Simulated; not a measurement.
# Cu2Al2O4, PBE: a self-consistent calculation at fixed positions

Program: an electronic-structure code (development build), plane waves with its own PAW datasets. The cell is strained, with displaced atoms. It was generated, and needn't be a real material.

## Input

Lengths are in Å, energies in eV and positions fractional. Keys for the starting density, mixing and convergence are left out.

```yaml
crystal:
  lattice:
    - [2.767028, -0.029144, 0.006304]
    - [-1.408753, 2.531773, -0.02064]
    - [0.025207, -0.080752, 10.887236]
  atoms:
    - { symbol: Cu, position: [0.328242, 0.668, 0.247925] }
    - { symbol: Cu, position: [0.662037, 0.325248, 0.7593] }
    - { symbol: Al, position: [0.986385, 0.991289, 0.000976] }
    - { symbol: Al, position: [0.999754, 0.011438, 0.500464] }
    - { symbol: O, position: [0.352478, 0.698319, 0.08435] }
    - { symbol: O, position: [0.671771, 0.341508, 0.586231] }
    - { symbol: O, position: [0.349801, 0.696052, 0.414334] }
    - { symbol: O, position: [0.675036, 0.356762, 0.913357] }
kpoints:
  mp_grid: { grid: [7, 7, 2], shift: [0.0, 0.0, 0.5] }
magnetization:
  spin_polarized: false
scf:
  occupations: { method: fermi_dirac }
  lower_state_search: "off"
hamiltonian:
  pseudopotentials: { kind: paw }
  xc: pbe
basis:
  ecutwfc: 420
```

## Result

- Free energy: -16600.7030 eV per cell, -2075.0879 eV per atom (its zero depends on the PAW datasets)
- Energy extrapolated to zero smearing: -16600.7030 eV per cell
- Valence electrons: 68
- k-points at the start of the run: 49
- Spin: not polarised

Electrons near each atom are the smooth valence density's integral over a sphere (radii in Å: Cu 1.40, Al 1.40, O 0.95). The spheres may overlap, only waves up to 11 Å⁻¹ are summed, and the values aren't ionic charges.

| Atom | Electrons |
|---|---|
| Cu 1 | 19.25 |
| Cu 2 | 19.43 |
| Al 3 | 4.32 |
| Al 4 | 4.25 |
| O 5 | 5.96 |
| O 6 | 5.89 |
| O 7 | 5.92 |
| O 8 | 6.01 |

Long-wave Fourier components of the smooth valence density, as the integral over the cell of the density times exp(-iG·r), in electrons:

| h k l | d, Å | Re | Im |
|---|---|---|---|
| 0 0 1 | 10.886 | 1.32 | 0.06 |
| 0 0 2 | 5.443 | -20.5 | 1.59 |
| 0 0 3 | 3.629 | -3.27 | 0.21 |
| 0 0 4 | 2.722 | 18.9 | -2.63 |
| 0 1 0 | 2.517 | -19.5 | 0.82 |
| 0 1 -1 | 2.460 | -30.7 | 0.29 |
| 1 -1 0 | 2.446 | -21.4 | -0.65 |
| 0 1 1 | 2.444 | 29.2 | -0.84 |
| 1 0 0 | 2.404 | -20.7 | 0.25 |
| 1 -1 1 | 2.392 | 28.2 | 0.05 |
| 1 -1 -1 | 2.381 | -28.7 | -1.24 |
| 1 0 -1 | 2.349 | 28.0 | 0.73 |
| 1 0 1 | 2.346 | -28.9 | 0.36 |
| 0 1 -2 | 2.297 | 7.42 | 1.58 |

This state isn't known to be the ground state.
